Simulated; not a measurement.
# F6CdPtLi4Si4, r2SCAN: a self-consistent calculation at fixed positions

Program: an electronic-structure code (development build), plane waves with its own PAW datasets. The cell is a stack of two films. It was generated, and needn't be a real material.

## Input

Lengths are in Å, energies in eV and positions fractional. Keys for the starting density, mixing and convergence are left out.

```yaml
crystal:
  lattice:
    - [4.704966, -0.008177, -0.001015]
    - [-2.345401, -3.995075, -0.005118]
    - [-0.002563, 0.016396, 11.63444]
  atoms:
    - { symbol: F, position: [0.407732, 0.403806, 0.331971] }
    - { symbol: F, position: [0.693478, 0.036939, 0.335376] }
    - { symbol: F, position: [0.081125, 0.765159, 0.334379] }
    - { symbol: F, position: [0.044055, 0.086175, 0.056206] }
    - { symbol: F, position: [0.754397, 0.422739, 0.058969] }
    - { symbol: F, position: [0.369466, 0.70962, 0.050977] }
    - { symbol: Cd, position: [0.728756, 0.74433, 0.201115] }
    - { symbol: Pt, position: [0.413812, 0.091518, 0.438663] }
    - { symbol: Li, position: [0.33674, 0.20802, 0.670726] }
    - { symbol: Li, position: [0.675806, 0.8792, 0.911766] }
    - { symbol: Li, position: [0.679177, 0.882365, 0.732056] }
    - { symbol: Li, position: [0.026247, 0.53288, 0.966431] }
    - { symbol: Si, position: [0.668897, 0.864359, 0.545308] }
    - { symbol: Si, position: [0.013485, 0.548307, 0.786782] }
    - { symbol: Si, position: [0.012859, 0.527845, 0.611702] }
    - { symbol: Si, position: [0.353079, 0.206806, 0.853686] }
kpoints:
  mp_grid: { grid: [5, 5, 2], shift: [0.5, 0.0, 0.0] }
magnetization:
  spin_polarized: false
scf:
  occupations: { method: fermi_dirac }
  lower_state_search: "off"
hamiltonian:
  pseudopotentials: { kind: paw }
  xc: r2scan
basis:
  ecutwfc: 500
```

## Result

- Free energy: -29034.1730 eV per cell, -1814.6358 eV per atom (its zero depends on the PAW datasets)
- Energy extrapolated to zero smearing: -29034.0874 eV per cell
- Valence electrons: 108
- k-points at the start of the run: 26
- Spin: not polarised

Electrons near each atom are the smooth valence density's integral over a sphere (radii in Å: F 0.96, Cd 1.40, Pt 1.40, Li 1.40, Si 1.40). The spheres may overlap, only waves up to 11 Å⁻¹ are summed, and the values aren't ionic charges.

| Atom | Electrons |
|---|---|
| F 1 | 6.79 |
| F 2 | 6.80 |
| F 3 | 6.74 |
| F 4 | 6.65 |
| F 5 | 6.73 |
| F 6 | 6.72 |
| Cd 7 | 18.55 |
| Pt 8 | 17.37 |
| Li 9 | 3.07 |
| Li 10 | 2.85 |
| Li 11 | 3.12 |
| Li 12 | 5.59 |
| Si 13 | 3.22 |
| Si 14 | 3.59 |
| Si 15 | 3.37 |
| Si 16 | 2.96 |

Long-wave Fourier components of the smooth valence density, as its integral over the cell times exp(-iG·r), in electrons:

| h k l | d, Å | Re | Im |
|---|---|---|---|
| 0 0 1 | 11.634 | -0.71 | -32.7 |
| 0 0 2 | 5.817 | 1.45 | 4.98 |
| 1 0 0 | 4.062 | -12.5 | 9.44 |
| 1 -1 0 | 4.049 | 7.93 | -7.46 |
| 0 1 0 | 3.999 | 9.77 | 11.3 |
| 0 0 3 | 3.878 | 11.3 | -15.6 |
| 1 0 -1 | 3.837 | 2.06 | 3.75 |
| 1 0 1 | 3.833 | 24.7 | 17.4 |
| 1 -1 1 | 3.825 | 4.34 | -0.09 |
| 1 -1 -1 | 3.823 | 11.9 | 25.3 |
| 0 1 -1 | 3.785 | -26.0 | 14.3 |
| 0 1 1 | 3.779 | -1.26 | 6.85 |
| 1 0 -2 | 3.333 | -14.5 | -6.22 |
| 1 0 2 | 3.327 | 10.1 | -23.4 |

This state isn't known to be the ground state.
